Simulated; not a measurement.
# Na2N2Ga6, revPBE: a self-consistent calculation at fixed positions

Program: an electronic-structure code (development build), plane waves with its own PAW datasets. The cell is a known structure type with other elements put in, then strained and with its atoms displaced. It was generated, and needn't be a real material.

## Input

Lengths are in Å, energies in eV and positions fractional. Keys for the starting density, mixing and convergence are left out.

```yaml
crystal:
  lattice:
    - [6.091197, 0.258895, -0.021425]
    - [-2.821388, 5.077139, -0.031507]
    - [-2.994747, 1.551732, 6.656322]
  atoms:
    - { symbol: Na, position: [0.994505, 0.995402, 0.997112] }
    - { symbol: Na, position: [0.501102, 0.505953, 0.498302] }
    - { symbol: "N", position: [0.241187, 0.723254, 0.760446] }
    - { symbol: "N", position: [0.755188, 0.250101, 0.250478] }
    - { symbol: Ga, position: [0.49838, 0.764271, 0.734342] }
    - { symbol: Ga, position: [0.240526, 0.011987, 0.736251] }
    - { symbol: Ga, position: [0.001463, 0.501867, 0.761865] }
    - { symbol: Ga, position: [0.503666, 0.26067, 0.249176] }
    - { symbol: Ga, position: [0.750494, 0.996912, 0.251099] }
    - { symbol: Ga, position: [0.984837, 0.499076, 0.241543] }
kpoints:
  mp_grid: { grid: [4, 4, 3], shift: [0.0, 0.5, 0.5] }
magnetization:
  spin_polarized: false
scf:
  occupations: { method: gaussian, width: 0.0295 }
  lower_state_search: "off"
hamiltonian:
  pseudopotentials: { kind: paw }
  xc: revpbe
basis:
  ecutwfc: 420
```

## Result

- Free energy: -26450.2922 eV per cell, -2645.0292 eV per atom (its zero depends on the PAW datasets)
- Energy extrapolated to zero smearing: -26450.2905 eV per cell
- Valence electrons: 106
- k-points at the start of the run: 24
- Spin: not polarised

Electrons near each atom are the smooth valence density's integral over a sphere (radii in Å: Na 1.40, N 1.02, Ga 1.40). The spheres may overlap, only waves up to 11 Å⁻¹ are summed, and the values aren't ionic charges.

| Atom | Electrons |
|---|---|
| Na 1 | 8.40 |
| Na 2 | 8.40 |
| N 3 | 6.07 |
| N 4 | 6.25 |
| Ga 5 | 13.03 |
| Ga 6 | 12.83 |
| Ga 7 | 13.44 |
| Ga 8 | 13.04 |
| Ga 9 | 13.47 |
| Ga 10 | 13.28 |

Long-wave Fourier components of the smooth valence density, as its integral over the cell times exp(-iG·r), in electrons:

| h k l | d, Å | Re | Im |
|---|---|---|---|
| 0 0 1 | 6.659 | -0.42 | -0.02 |
| 1 0 0 | 5.239 | 1.02 | 1.46 |
| 0 1 0 | 5.044 | -0.56 | -0.10 |
| 1 -1 -1 | 4.901 | -0.30 | -0.16 |
| 1 0 -1 | 4.812 | -13.9 | -0.18 |
| 0 1 1 | 4.577 | -16.3 | 0.36 |
| 1 -1 0 | 4.518 | -13.5 | -0.04 |
| 1 0 1 | 3.657 | 45.4 | 1.67 |
| 0 1 -1 | 3.628 | 38.3 | -1.80 |
| 1 -1 -2 | 3.549 | 40.2 | 1.21 |
| 0 0 2 | 3.329 | -50.7 | -2.21 |
| 1 0 -2 | 3.244 | 0.25 | -3.27 |
| 0 1 2 | 3.142 | 1.55 | -0.84 |
| 1 -1 1 | 3.139 | -2.55 | -0.67 |

This state isn't known to be the ground state.
